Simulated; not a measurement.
# Ba2Fe2Sb2F2, r2SCAN: a self-consistent calculation at fixed positions

Program: an electronic-structure code (development build), plane waves with its own PAW datasets. The cell is a known structure type with other elements put in, then strained and with its atoms displaced. It was generated, and needn't be a real material.

## Input

Lengths are in Å, energies in eV and positions fractional. Keys for the starting density, mixing and convergence are left out.

```yaml
crystal:
  lattice:
    - [4.547626, -0.07829, 0.105487]
    - [-0.07829, 4.359891, 0.079686]
    - [0.239885, 0.181213, 9.716462]
  atoms:
    - { symbol: Ba, position: [0.274887, 0.276285, 0.32299] }
    - { symbol: Ba, position: [0.707612, 0.825855, 0.667817] }
    - { symbol: Fe, position: [0.300254, 0.641324, 0.014222] }
    - { symbol: Fe, position: [0.66939, 0.243612, 0.986083] }
    - { symbol: Sb, position: [0.744976, 0.728787, 0.141755] }
    - { symbol: Sb, position: [0.267452, 0.258182, 0.843543] }
    - { symbol: F, position: [0.272146, 0.820642, 0.49416] }
    - { symbol: F, position: [0.730824, 0.244681, 0.490878] }
kpoints:
  mp_grid: { grid: [4, 4, 2], shift: [0.0, 0.5, 0.0] }
magnetization:
  spin_polarized: false
scf:
  occupations: { method: gaussian, width: 0.1145 }
  lower_state_search: "off"
hamiltonian:
  pseudopotentials: { kind: paw }
  xc: r2scan
basis:
  ecutwfc: 500
```

## Result

- Free energy: -35523.1742 eV per cell, -4440.3968 eV per atom (its zero depends on the PAW datasets)
- Energy extrapolated to zero smearing: -35523.1636 eV per cell
- Valence electrons: 96
- k-points at the start of the run: 16
- Spin: not polarised

Electrons near each atom are the smooth valence density's integral over a sphere (radii in Å: Ba 1.40, Fe 1.40, Sb 1.40, F 0.96). The spheres may overlap, only waves up to 11 Å⁻¹ are summed, and the values aren't ionic charges.

| Atom | Electrons |
|---|---|
| Ba 1 | 7.35 |
| Ba 2 | 7.36 |
| Fe 3 | 15.68 |
| Fe 4 | 15.65 |
| Sb 5 | 13.28 |
| Sb 6 | 13.36 |
| F 7 | 6.71 |
| F 8 | 6.72 |

Long-wave Fourier components of the smooth valence density, as its integral over the cell times exp(-iG·r), in electrons:

| h k l | d, Å | Re | Im |
|---|---|---|---|
| 0 0 1 | 9.703 | 25.5 | -0.14 |
| 0 0 2 | 4.851 | 26.2 | 0.12 |
| 1 0 0 | 4.541 | -16.8 | -1.12 |
| 0 1 0 | 4.356 | -5.49 | -4.31 |
| 1 0 1 | 4.192 | -2.31 | -1.73 |
| 1 0 -1 | 4.038 | -15.3 | 0.94 |
| 0 1 1 | 4.032 | -1.93 | 2.63 |
| 0 1 -1 | 3.918 | -23.3 | -5.74 |
| 1 0 2 | 3.399 | 11.4 | 0.45 |
| 0 1 2 | 3.304 | 23.9 | -0.61 |
| 1 0 -2 | 3.237 | -29.6 | 1.89 |
| 0 0 3 | 3.234 | 1.38 | -3.51 |
| 1 -1 0 | 3.202 | -2.78 | 3.56 |
| 0 1 -2 | 3.181 | -31.7 | -1.37 |

This state isn't known to be the ground state.
